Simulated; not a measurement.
# SrNi4Rh6, r2SCAN: a self-consistent calculation at fixed positions

Program: an electronic-structure code (development build), plane waves with its own PAW datasets. The cell is a known structure type with other elements put in, then strained and with its atoms displaced. It was generated, and needn't be a real material.

## Input

Lengths are in Å, energies in eV and positions fractional. Keys for the starting density, mixing and convergence are left out.

```yaml
crystal:
  lattice:
    - [6.884455, 0.095633, -0.027346]
    - [-3.359406, 5.717959, -0.036138]
    - [-0.014492, -0.03048, 3.68374]
  atoms:
    - { symbol: Sr, position: [0.991329, 0.001424, 0.001642] }
    - { symbol: Ni, position: [0.809476, 0.192644, 0.491469] }
    - { symbol: Ni, position: [0.378851, 0.188048, 0.508553] }
    - { symbol: Ni, position: [0.821979, 0.628357, 0.491434] }
    - { symbol: Rh, position: [0.530132, 0.457875, 0.015337] }
    - { symbol: Rh, position: [0.935004, 0.465856, 0.002889] }
    - { symbol: Rh, position: [0.544544, 0.073313, 0.978203] }
    - { symbol: Ni, position: [0.333117, 0.663734, 0.998185] }
    - { symbol: Rh, position: [0.20467, 0.803552, 0.49961] }
    - { symbol: Rh, position: [0.602906, 0.804223, 0.483556] }
    - { symbol: Rh, position: [0.189782, 0.393379, 0.493973] }
kpoints:
  mp_grid: { grid: [3, 3, 5], shift: [0.0, 0.5, 0.0] }
magnetization:
  spin_polarized: false
scf:
  occupations: { method: fermi_dirac, width: 0.0141 }
  lower_state_search: "off"
hamiltonian:
  pseudopotentials: { kind: paw }
  xc: r2scan
basis:
  ecutwfc: 500
```

## Result

- Free energy: -65424.2818 eV per cell, -5947.6620 eV per atom (its zero depends on the PAW datasets)
- Energy extrapolated to zero smearing: -65424.2730 eV per cell
- Valence electrons: 184
- k-points at the start of the run: 23
- Spin: not polarised

Electrons near each atom are the smooth valence density's integral over a sphere (radii in Å: Sr 1.40, Ni 1.38, Rh 1.40). The spheres may overlap, only waves up to 11 Å⁻¹ are summed, and the values aren't ionic charges.

| Atom | Electrons |
|---|---|
| Sr 1 | 8.34 |
| Ni 2 | 18.40 |
| Ni 3 | 18.34 |
| Ni 4 | 18.20 |
| Rh 5 | 16.52 |
| Rh 6 | 16.58 |
| Rh 7 | 16.59 |
| Ni 8 | 18.57 |
| Rh 9 | 16.68 |
| Rh 10 | 16.65 |
| Rh 11 | 16.65 |

Long-wave Fourier components of the smooth valence density, as its integral over the cell times exp(-iG·r), in electrons:

| h k l | d, Å | Re | Im |
|---|---|---|---|
| 1 0 0 | 5.984 | -16.6 | -1.36 |
| 1 -1 0 | 5.837 | -19.9 | 2.83 |
| 0 1 0 | 5.763 | -17.3 | 0.40 |
| 0 0 1 | 3.683 | -23.8 | -2.19 |
| 2 -1 0 | 3.441 | -6.48 | -0.64 |
| 1 1 0 | 3.396 | -7.52 | 2.54 |
| 1 -2 0 | 3.315 | -5.90 | -0.32 |
| 1 0 -1 | 3.158 | -15.0 | -2.63 |
| 0 1 -1 | 3.127 | -14.7 | 0.62 |
| 1 -1 1 | 3.118 | -9.08 | 3.25 |
| 1 0 1 | 3.115 | -10.6 | -4.95 |
| 1 -1 -1 | 3.112 | -12.3 | 7.77 |
| 0 1 1 | 3.080 | -11.5 | 6.55 |
| 2 0 0 | 2.992 | -7.59 | 20.6 |

This state isn't known to be the ground state.
